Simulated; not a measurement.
# Na, a composed functional: a self-consistent calculation at fixed positions

Program: an electronic-structure code (development build), plane waves with its own PAW datasets. The system is an isolated atom, molecule or cluster in a periodic box.

## Input

Lengths are in Å, energies in eV and positions fractional. Keys for the starting density, mixing and convergence are left out.

```yaml
crystal:
  lattice:
    - [9.483702, 0.0, 0.0]
    - [0.0, 9.31976, 0.0]
    - [0.0, 0.0, 10.163599]
  atoms:
    - { symbol: Na, position: [0.953268, 0.942491, 0.659551] }
kpoints:
  mp_grid: { grid: [1, 1, 1], shift: [0.0, 0.0, 0.0] }
magnetization:
  spin_polarized: false
scf:
  occupations: { method: fermi_dirac }
  lower_state_search: "off"
hamiltonian:
  pseudopotentials: { kind: paw }
  xc:
    exchange: { pbe: { weight: 1.0, kappa: 0.853, mu: 0.2512 } }
    correlation: pbesol
basis:
  ecutwfc: 420
```

## Result

- Free energy: -1491.2635 eV per cell, -1491.2635 eV per atom (its zero depends on the PAW datasets)
- Energy extrapolated to zero smearing: -1491.1942 eV per cell
- Valence electrons: 9
- k-points at the start of the run: 1
- Spin: not polarised

Electrons near each atom are the smooth valence density's integral over a sphere (radii in Å: Na 1.40). The spheres may overlap, only waves up to 11 Å⁻¹ are summed, and the values aren't ionic charges.

| Atom | Electrons |
|---|---|
| Na 1 | 8.16 |

Long-wave Fourier components of the smooth valence density, as its integral over the cell times exp(-iG·r), in electrons:

| h k l | d, Å | Re | Im |
|---|---|---|---|
| 0 0 1 | 10.164 | -4.61 | 7.22 |
| 1 0 0 | 9.484 | 8.14 | 2.46 |
| 0 1 0 | 9.320 | 7.93 | 3.00 |
| 1 0 1 | 6.934 | -6.21 | 5.32 |
| 1 0 -1 | 6.934 | -2.22 | -7.88 |
| 0 1 1 | 6.869 | -6.55 | 4.89 |
| 0 1 -1 | 6.869 | -1.68 | -8.00 |
| 1 1 0 | 6.647 | 6.44 | 4.95 |
| 1 -1 0 | 6.647 | 8.11 | -0.55 |
| 1 1 1 | 5.563 | -7.41 | 2.68 |
| 1 1 -1 | 5.563 | 0.68 | -7.85 |
| 1 -1 1 | 5.563 | -3.78 | 6.91 |
| 1 -1 -1 | 5.563 | -4.68 | -6.34 |
| 0 0 2 | 5.082 | -3.26 | -7.03 |

This state isn't known to be the ground state.
